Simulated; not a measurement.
# Mg2Tm2, PBE: a self-consistent calculation at fixed positions

Program: an electronic-structure code (development build), plane waves with its own PAW datasets. The cell is strained, with displaced atoms. It was generated, and needn't be a real material.

## Input

Lengths are in Å, energies in eV and positions fractional. Keys for the starting density, mixing and convergence are left out.

```yaml
crystal:
  lattice:
    - [7.427818, 0.009338, 0.006851]
    - [0.004669, 3.702128, 0.007821]
    - [0.003426, 0.007821, 3.668142]
  atoms:
    - { symbol: Mg, position: [0.973754, 0.994, 0.9834] }
    - { symbol: Mg, position: [0.505016, 0.990982, 0.983551] }
    - { symbol: Tm, position: [0.243278, 0.484543, 0.472501] }
    - { symbol: Tm, position: [0.743725, 0.482662, 0.461058] }
kpoints:
  mp_grid: { grid: [3, 5, 5], shift: [0.0, 0.0, 0.5] }
magnetization:
  spin_polarized: false
scf:
  occupations: { method: fermi_dirac }
  lower_state_search: "off"
hamiltonian:
  pseudopotentials: { kind: paw }
  xc: pbe
basis:
  ecutwfc: 420
```

## Result

- Free energy: -29670.6342 eV per cell, -7417.6586 eV per atom (its zero depends on the PAW datasets)
- Energy extrapolated to zero smearing: -29670.2662 eV per cell
- Valence electrons: 66
- k-points at the start of the run: 38
- Spin: not polarised

Electrons near each atom are the smooth valence density's integral over a sphere (radii in Å: Mg 1.40, Tm 1.40). The spheres may overlap, only waves up to 11 Å⁻¹ are summed, and the values aren't ionic charges.

| Atom | Electrons |
|---|---|
| Mg 1 | 9.02 |
| Mg 2 | 9.01 |
| Tm 3 | 20.89 |
| Tm 4 | 20.96 |

Long-wave Fourier components of the smooth valence density, as its integral over the cell times exp(-iG·r), in electrons:

| h k l | d, Å | Re | Im |
|---|---|---|---|
| 1 0 0 | 7.428 | -0.06 | 1.84 |
| 2 0 0 | 3.714 | -19.8 | -0.83 |
| 0 1 0 | 3.702 | -19.3 | -2.87 |
| 0 0 1 | 3.668 | -18.7 | -5.63 |
| 1 1 0 | 3.317 | 0.00 | 1.34 |
| 1 -1 0 | 3.310 | -0.28 | 1.62 |
| 1 0 1 | 3.291 | 0.86 | 1.72 |
| 1 0 -1 | 3.287 | -1.17 | 1.65 |
| 2 1 0 | 2.625 | 41.4 | 7.68 |
| 2 -1 0 | 2.619 | 41.9 | 0.50 |
| 2 0 1 | 2.612 | 40.4 | 11.3 |
| 0 1 1 | 2.611 | 40.6 | 10.9 |
| 2 0 -1 | 2.607 | 41.6 | -3.28 |
| 0 1 -1 | 2.600 | 41.9 | -3.79 |

This state isn't known to be the ground state.
